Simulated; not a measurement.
# O8Ir2Mn4, PBE: a self-consistent calculation at fixed positions

Program: an electronic-structure code (development build), plane waves with its own PAW datasets. The cell is a known structure type with other elements put in, then strained and with its atoms displaced. It was generated, and needn't be a real material.

## Input

Lengths are in Å, energies in eV and positions fractional. Keys for the starting density, mixing and convergence are left out.

```yaml
crystal:
  lattice:
    - [0.087422, 4.29318, 4.100014]
    - [4.46285, -0.037497, 4.224932]
    - [4.460136, 4.415384, -0.034783]
  atoms:
    - { symbol: O, position: [0.422904, 0.349273, 0.379539] }
    - { symbol: O, position: [0.402665, 0.85866, 0.890339] }
    - { symbol: O, position: [0.326937, 0.385245, 0.846204] }
    - { symbol: O, position: [0.920183, 0.38896, 0.864567] }
    - { symbol: O, position: [0.850487, 0.381423, 0.412378] }
    - { symbol: O, position: [0.836863, 0.844849, 0.913879] }
    - { symbol: O, position: [0.340205, 0.910064, 0.354824] }
    - { symbol: O, position: [0.828669, 0.889354, 0.393907] }
    - { symbol: Ir, position: [0.000718, 0.040642, 0.965309] }
    - { symbol: Ir, position: [0.223263, 0.237335, 0.214201] }
    - { symbol: Mn, position: [0.626731, 0.635562, 0.661878] }
    - { symbol: Mn, position: [0.130606, 0.615253, 0.628502] }
    - { symbol: Mn, position: [0.592206, 0.600527, 0.167923] }
    - { symbol: Mn, position: [0.639999, 0.154097, 0.577103] }
kpoints:
  mp_grid: { grid: [4, 4, 4], shift: [0.0, 0.0, 0.0] }
magnetization:
  spin_polarized: false
scf:
  occupations: { method: fermi_dirac, width: 0.0958 }
  lower_state_search: "off"
hamiltonian:
  pseudopotentials: { kind: paw }
  xc: pbe
basis:
  ecutwfc: 420
```

## Result

- Free energy: -43990.3178 eV per cell, -3142.1656 eV per atom (its zero depends on the PAW datasets)
- Energy extrapolated to zero smearing: -43990.0011 eV per cell
- Valence electrons: 142
- k-points at the start of the run: 36
- Spin: not polarised

Electrons near each atom are the smooth valence density's integral over a sphere (radii in Å: O 0.95, Ir 1.40, Mn 1.40). The spheres may overlap, only waves up to 11 Å⁻¹ are summed, and the values aren't ionic charges.

| Atom | Electrons |
|---|---|
| O 1 | 5.71 |
| O 2 | 5.64 |
| O 3 | 5.77 |
| O 4 | 5.83 |
| O 5 | 5.72 |
| O 6 | 5.57 |
| O 7 | 5.87 |
| O 8 | 5.60 |
| Ir 9 | 16.30 |
| Ir 10 | 16.95 |
| Mn 11 | 14.54 |
| Mn 12 | 15.11 |
| Mn 13 | 15.00 |
| Mn 14 | 15.18 |

Long-wave Fourier components of the smooth valence density, as its integral over the cell times exp(-iG·r), in electrons:

| h k l | d, Å | Re | Im |
|---|---|---|---|
| 0 1 0 | 5.055 | -6.89 | -1.98 |
| 0 0 1 | 5.046 | -4.89 | 5.17 |
| 1 1 1 | 4.989 | -11.4 | -15.4 |
| 1 0 0 | 4.858 | -4.48 | 4.58 |
| 0 1 1 | 4.416 | -2.66 | -4.02 |
| 1 0 1 | 4.370 | 4.36 | -1.41 |
| 1 1 0 | 4.177 | 0.99 | -6.28 |
| 1 1 2 | 3.138 | 19.0 | 15.0 |
| 0 1 -1 | 3.078 | 20.9 | 4.79 |
| 1 -1 0 | 3.076 | 19.8 | 5.49 |
| 1 2 1 | 3.068 | 19.0 | 12.1 |
| 1 0 -1 | 3.003 | 19.3 | -13.0 |
| 2 1 1 | 2.964 | 16.1 | 16.1 |
| 1 2 2 | 2.668 | 20.6 | -19.5 |

This state isn't known to be the ground state.
